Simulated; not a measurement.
# ZrRh3, PBEsol: a self-consistent calculation at fixed positions

Program: an electronic-structure code (development build), plane waves with its own PAW datasets. The cell is a known structure type with other elements put in, then strained and with its atoms displaced. It was generated, and needn't be a real material.

## Input

Lengths are in Å, energies in eV and positions fractional. Keys for the starting density, mixing and convergence are left out.

```yaml
crystal:
  lattice:
    - [3.93153, 0.074916, 0.017196]
    - [0.074916, 3.968624, -0.001876]
    - [0.017196, -0.001876, 3.949211]
  atoms:
    - { symbol: Zr, position: [0.045878, 0.007189, 0.043976] }
    - { symbol: Rh, position: [0.06644, 0.520258, 0.541634] }
    - { symbol: Rh, position: [0.545716, 0.956796, 0.525137] }
    - { symbol: Rh, position: [0.471703, 0.495468, 0.034883] }
kpoints:
  mp_grid: { grid: [5, 5, 5], shift: [0.0, 0.0, 0.0] }
magnetization:
  spin_polarized: false
scf:
  occupations: { method: fermi_dirac }
  lower_state_search: "off"
hamiltonian:
  pseudopotentials: { kind: paw }
  xc: pbesol
basis:
  ecutwfc: 420
```

## Result

- Free energy: -23146.9673 eV per cell, -5786.7418 eV per atom (its zero depends on the PAW datasets)
- Energy extrapolated to zero smearing: -23146.8990 eV per cell
- Valence electrons: 63
- k-points at the start of the run: 63
- Spin: not polarised

Electrons near each atom are the smooth valence density's integral over a sphere (radii in Å: Zr 1.40, Rh 1.40). The spheres may overlap, only waves up to 11 Å⁻¹ are summed, and the values aren't ionic charges.

| Atom | Electrons |
|---|---|
| Zr 1 | 10.31 |
| Rh 2 | 16.47 |
| Rh 3 | 16.41 |
| Rh 4 | 16.49 |

Long-wave Fourier components of the smooth valence density, as its integral over the cell times exp(-iG·r), in electrons:

| h k l | d, Å | Re | Im |
|---|---|---|---|
| 0 1 0 | 3.966 | -5.50 | 4.38 |
| 0 0 1 | 3.949 | -5.14 | 0.43 |
| 1 0 0 | 3.929 | -5.84 | -6.06 |
| 1 1 0 | 2.846 | -3.71 | 5.73 |
| 0 1 -1 | 2.800 | -3.65 | -4.05 |
| 1 0 1 | 2.798 | -4.22 | -0.55 |
| 0 1 1 | 2.797 | -5.41 | -4.76 |
| 1 0 -1 | 2.773 | -3.78 | -3.70 |
| 1 -1 0 | 2.740 | -2.93 | 8.22 |
| 1 1 1 | 2.315 | 25.1 | -9.71 |
| 1 1 -1 | 2.303 | 27.1 | 1.99 |
| 1 -1 1 | 2.259 | 23.9 | -11.8 |
| 1 -1 -1 | 2.244 | 26.2 | -0.31 |
| 0 2 0 | 1.983 | 21.5 | 1.86 |

This state isn't known to be the ground state.
